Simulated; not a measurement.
# Ag2YIn, r2SCAN: a self-consistent calculation at fixed positions

Program: an electronic-structure code (development build), plane waves with its own PAW datasets. The cell matches entry 1509655 of the Crystallography Open Database, at 1.034 times its volume per atom.

## Input

Lengths are in Å, energies in eV and positions fractional. Keys for the starting density, mixing and convergence are left out.

```yaml
crystal:
  lattice:
    - [0.0, 3.496039, 3.496039]
    - [3.496039, 0.0, 3.496039]
    - [3.496039, 3.496039, 0.0]
  atoms:
    - { symbol: Ag, position: [0.25, 0.25, 0.25] }
    - { symbol: Ag, position: [0.75, 0.75, 0.75] }
    - { symbol: "Y", position: [0.5, 0.5, 0.5] }
    - { symbol: In, position: [0.0, 0.0, 0.0] }
kpoints:
  mp_grid: { grid: [5, 5, 5], shift: [0.0, 0.0, 0.0] }
magnetization:
  spin_polarized: false
scf:
  occupations: { method: fermi_dirac }
  lower_state_search: "off"
hamiltonian:
  pseudopotentials: { kind: paw }
  xc: r2scan
basis:
  ecutwfc: 500
```

## Result

- Free energy: -24681.1024 eV per cell, -6170.2756 eV per atom (its zero depends on the PAW datasets)
- Energy extrapolated to zero smearing: -24681.0797 eV per cell
- Valence electrons: 62
- k-points at the start of the run: 10
- Spin: not polarised

Electrons near each atom are the smooth valence density's integral over a sphere (radii in Å: Ag 1.40, Y 1.40, In 1.40). The spheres may overlap, only waves up to 11 Å⁻¹ are summed, and the values aren't ionic charges.

| Atom | Electrons |
|---|---|
| Ag 1 | 18.14 |
| Ag 2 | 18.14 |
| Y 3 | 8.84 |
| In 4 | 11.47 |

Long-wave Fourier components of the smooth valence density, as the integral over the cell of the density times exp(-iG·r), in electrons:

| h k l | d, Å | Re | Im |
|---|---|---|---|
| 0 0 1 | 4.037 | 2.49 | 0.00 |
| 0 1 0 | 4.037 | 2.49 | 0.00 |
| 1 0 0 | 4.037 | 2.49 | 0.00 |
| 1 1 1 | 4.037 | 2.49 | 0.00 |
| 0 1 1 | 3.496 | -13.3 | 0.00 |
| 1 0 1 | 3.496 | -13.3 | 0.00 |
| 1 1 0 | 3.496 | -13.3 | 0.00 |
| 0 1 -1 | 2.472 | 31.6 | 0.00 |
| 1 0 -1 | 2.472 | 31.6 | 0.00 |
| 1 1 2 | 2.472 | 31.6 | 0.00 |
| 1 2 1 | 2.472 | 31.6 | 0.00 |
| 1 -1 0 | 2.472 | 31.6 | 0.00 |
| 2 1 1 | 2.472 | 31.6 | 0.00 |
| 0 1 2 | 2.108 | 1.93 | 0.00 |

This state isn't known to be the ground state.
